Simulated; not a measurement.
# Yb2Cd4, RPBE: a self-consistent calculation at fixed positions

Program: an electronic-structure code (development build), plane waves with its own PAW datasets. The cell is a known structure type with other elements put in, then strained and with its atoms displaced. It was generated, and needn't be a real material.

## Input

Lengths are in Å, energies in eV and positions fractional. Keys for the starting density, mixing and convergence are left out.

```yaml
crystal:
  lattice:
    - [0.070557, 4.21914, 4.259419]
    - [4.182924, 0.012399, 4.317578]
    - [4.174912, 4.269287, 0.02041]
  atoms:
    - { symbol: Yb, position: [0.969294, 0.985292, 0.039933] }
    - { symbol: Yb, position: [0.315306, 0.258627, 0.181158] }
    - { symbol: Cd, position: [0.682866, 0.585195, 0.599216] }
    - { symbol: Cd, position: [0.102525, 0.640465, 0.687089] }
    - { symbol: Cd, position: [0.670714, 0.58473, 0.151285] }
    - { symbol: Cd, position: [0.612908, 0.138415, 0.648654] }
kpoints:
  mp_grid: { grid: [4, 4, 4], shift: [0.5, 0.5, 0.0] }
magnetization:
  spin_polarized: false
scf:
  occupations: { method: fermi_dirac }
  lower_state_search: "off"
hamiltonian:
  pseudopotentials: { kind: paw }
  xc: rpbe
basis:
  ecutwfc: 420
```

## Result

- Free energy: -60665.8201 eV per cell, -10110.9700 eV per atom (its zero depends on the PAW datasets)
- Energy extrapolated to zero smearing: -60665.7115 eV per cell
- Valence electrons: 128
- k-points at the start of the run: 32
- Spin: not polarised

Electrons near each atom are the smooth valence density's integral over a sphere (radii in Å: Yb 1.40, Cd 1.40). The spheres may overlap, only waves up to 11 Å⁻¹ are summed, and the values aren't ionic charges.

| Atom | Electrons |
|---|---|
| Yb 1 | 22.00 |
| Yb 2 | 22.02 |
| Cd 3 | 18.82 |
| Cd 4 | 18.82 |
| Cd 5 | 18.85 |
| Cd 6 | 18.83 |

Long-wave Fourier components of the smooth valence density, as the integral over the cell of the density times exp(-iG·r), in electrons:

| h k l | d, Å | Re | Im |
|---|---|---|---|
| 1 1 1 | 4.912 | -11.0 | 6.96 |
| 0 1 0 | 4.891 | -10.0 | -0.95 |
| 0 0 1 | 4.879 | 7.61 | 1.99 |
| 1 0 0 | 4.802 | -2.58 | 16.5 |
| 1 1 0 | 4.278 | -1.72 | 14.3 |
| 1 0 1 | 4.237 | 6.63 | -3.30 |
| 0 1 1 | 4.143 | 2.33 | -7.42 |
| 0 1 -1 | 3.024 | 30.6 | -3.48 |
| 1 2 1 | 3.004 | 32.3 | -5.14 |
| 2 1 1 | 2.997 | 30.1 | -3.74 |
| 1 1 2 | 2.985 | 28.1 | -8.18 |
| 1 0 -1 | 2.948 | 25.2 | -14.0 |
| 1 -1 0 | 2.940 | 27.5 | -23.8 |
| 1 2 0 | 2.586 | 35.3 | 37.8 |

This state isn't known to be the ground state.
